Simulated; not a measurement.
# Se2CuSc, a composed functional: a self-consistent calculation at fixed positions

Program: an electronic-structure code (development build), plane waves with its own PAW datasets. The cell is a known structure type with other elements put in, then strained and with its atoms displaced. It was generated, and needn't be a real material.

## Input

Lengths are in Å, energies in eV and positions fractional. Keys for the starting density, mixing and convergence are left out.

```yaml
crystal:
  lattice:
    - [1.904367, 3.32082, -0.002835]
    - [-1.903746, 3.320461, 0.016728]
    - [-0.031954, 0.013101, 6.21873]
  atoms:
    - { symbol: Se, position: [0.343194, 0.336039, 0.775858] }
    - { symbol: Se, position: [0.650549, 0.676139, 0.249722] }
    - { symbol: Cu, position: [0.324243, 0.336605, 0.418816], spin: 1.0 }
    - { symbol: Sc, position: [0.02653, 0.980831, 0.000427] }
kpoints:
  mp_grid: { grid: [3, 3, 2], shift: [0, 0, 0] }
magnetization:
  spin_polarized: true
scf:
  occupations: { method: methfessel_paxton, width: 0.0902 }
hamiltonian:
  pseudopotentials: { kind: paw }
  xc:
    exchange: pbe
    correlation: pbe
    exx: { coeff: 0.338, omega: 0.173 }
basis:
  ecutwfc: 420
```

## Result

The hybrid ran on the mesh above. Its free energy and density were then corrected to a 5×5×3 mesh, by adding the change that a PBE run showed between the two meshes.

- Free energy: -19707.3568 eV per cell, -4926.8392 eV per atom (its zero depends on the PAW datasets)
- Valence electrons: 62
- k-points at the start of the run: 10
- Spin: collinear, with every site's spin moment under 0.01 μB

Electrons near each atom are the smooth valence density's integral over a sphere (radii in Å: Se 1.40, Cu 1.40, Sc 1.40). The spheres may overlap, only waves up to 11 Å⁻¹ are summed, and the values aren't ionic charges.

| Atom | Electrons |
|---|---|
| Se 1 | 15.36 |
| Se 2 | 15.36 |
| Cu 3 | 18.78 |
| Sc 4 | 9.55 |

Long-wave Fourier components of the smooth valence density, as the integral over the cell of the density times exp(-iG·r), in electrons:

| h k l | d, Å | Re | Im |
|---|---|---|---|
| 0 0 1 | 6.218 | -3.82 | -8.79 |
| 1 1 0 | 3.321 | -11.8 | 12.8 |
| 1 0 0 | 3.304 | -13.4 | -15.0 |
| 0 1 0 | 3.303 | -12.4 | -11.8 |
| 0 0 2 | 3.109 | -7.54 | 16.2 |
| 1 1 1 | 2.934 | -1.12 | -5.28 |
| 0 1 1 | 2.930 | 24.3 | 13.1 |
| 1 0 -1 | 2.926 | -0.56 | 5.22 |
| 1 1 -1 | 2.924 | 25.1 | -13.6 |
| 1 0 1 | 2.909 | 21.8 | 12.4 |
| 0 1 -1 | 2.904 | -0.99 | 7.06 |
| 0 1 2 | 2.276 | 21.3 | -12.8 |
| 1 1 2 | 2.274 | -2.88 | -1.27 |
| 1 0 -2 | 2.272 | -0.57 | -0.50 |

This state isn't known to be the ground state.
